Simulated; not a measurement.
# PdGd, HSE06: a self-consistent calculation at fixed positions

Program: an electronic-structure code (development build), plane waves with its own PAW datasets. The cell is a known structure type with other elements put in, at an estimated volume. It was generated, and needn't be a real material.

## Input

Lengths are in Å, energies in eV and positions fractional. Keys for the starting density, mixing and convergence are left out.

```yaml
crystal:
  lattice:
    - [3.56496, 0.0, 0.0]
    - [0.0, 3.56496, 0.0]
    - [0.0, 0.0, 3.56496]
  atoms:
    - { symbol: Pd, position: [0.0, 0.0, 0.0], spin: 1.0 }
    - { symbol: Gd, position: [0.5, 0.5, 0.5], spin: -7.0 }
kpoints:
  mp_grid: { grid: [5, 5, 5], shift: [0, 0, 0] }
magnetization:
  spin_polarized: true
scf:
  occupations: { method: fermi_dirac, width: 0.0103 }
hamiltonian:
  pseudopotentials: { kind: paw }
  xc: hse06
basis:
  ecutwfc: 420
```

## Result

- Free energy: -16311.8796 eV per cell, -8155.9398 eV per atom (its zero depends on the PAW datasets)
- Energy extrapolated to zero smearing: -16311.8789 eV per cell
- Valence electrons: 36
- k-points at the start of the run: 10
- Spin: collinear
- Total spin moment of the cell: about -7.5 μB

Electrons near each atom are the smooth valence density's integral over a sphere (radii in Å: Pd 1.40, Gd 1.40). The spheres may overlap, only waves up to 11 Å⁻¹ are summed, and the values aren't ionic charges. The spin moments are the program's own, from other spheres that don't overlap.

| Atom | Electrons | Spin moment, μB |
|---|---|---|
| Pd 1 | 17.34 | -0.07 |
| Gd 2 | 15.63 | -7.17 |

Long-wave Fourier components of the smooth valence density, as the integral over the cell of the density times exp(-iG·r), in electrons:

| h k l | d, Å | Re | Im |
|---|---|---|---|
| 0 0 1 | 3.565 | 1.42 | 0.00 |
| 0 1 0 | 3.565 | 1.42 | 0.00 |
| 1 0 0 | 3.565 | 1.42 | 0.00 |
| 0 1 1 | 2.521 | 18.7 | 0.00 |
| 0 1 -1 | 2.521 | 18.7 | 0.00 |
| 1 0 1 | 2.521 | 18.7 | 0.00 |
| 1 0 -1 | 2.521 | 18.7 | 0.00 |
| 1 1 0 | 2.521 | 18.7 | 0.00 |
| 1 -1 0 | 2.521 | 18.7 | 0.00 |
| 1 1 1 | 2.058 | 0.79 | 0.00 |
| 1 1 -1 | 2.058 | 0.79 | 0.00 |
| 1 -1 1 | 2.058 | 0.79 | 0.00 |
| 1 -1 -1 | 2.058 | 0.79 | 0.00 |
| 0 0 2 | 1.782 | 11.4 | 0.00 |

This state isn't known to be the ground state.
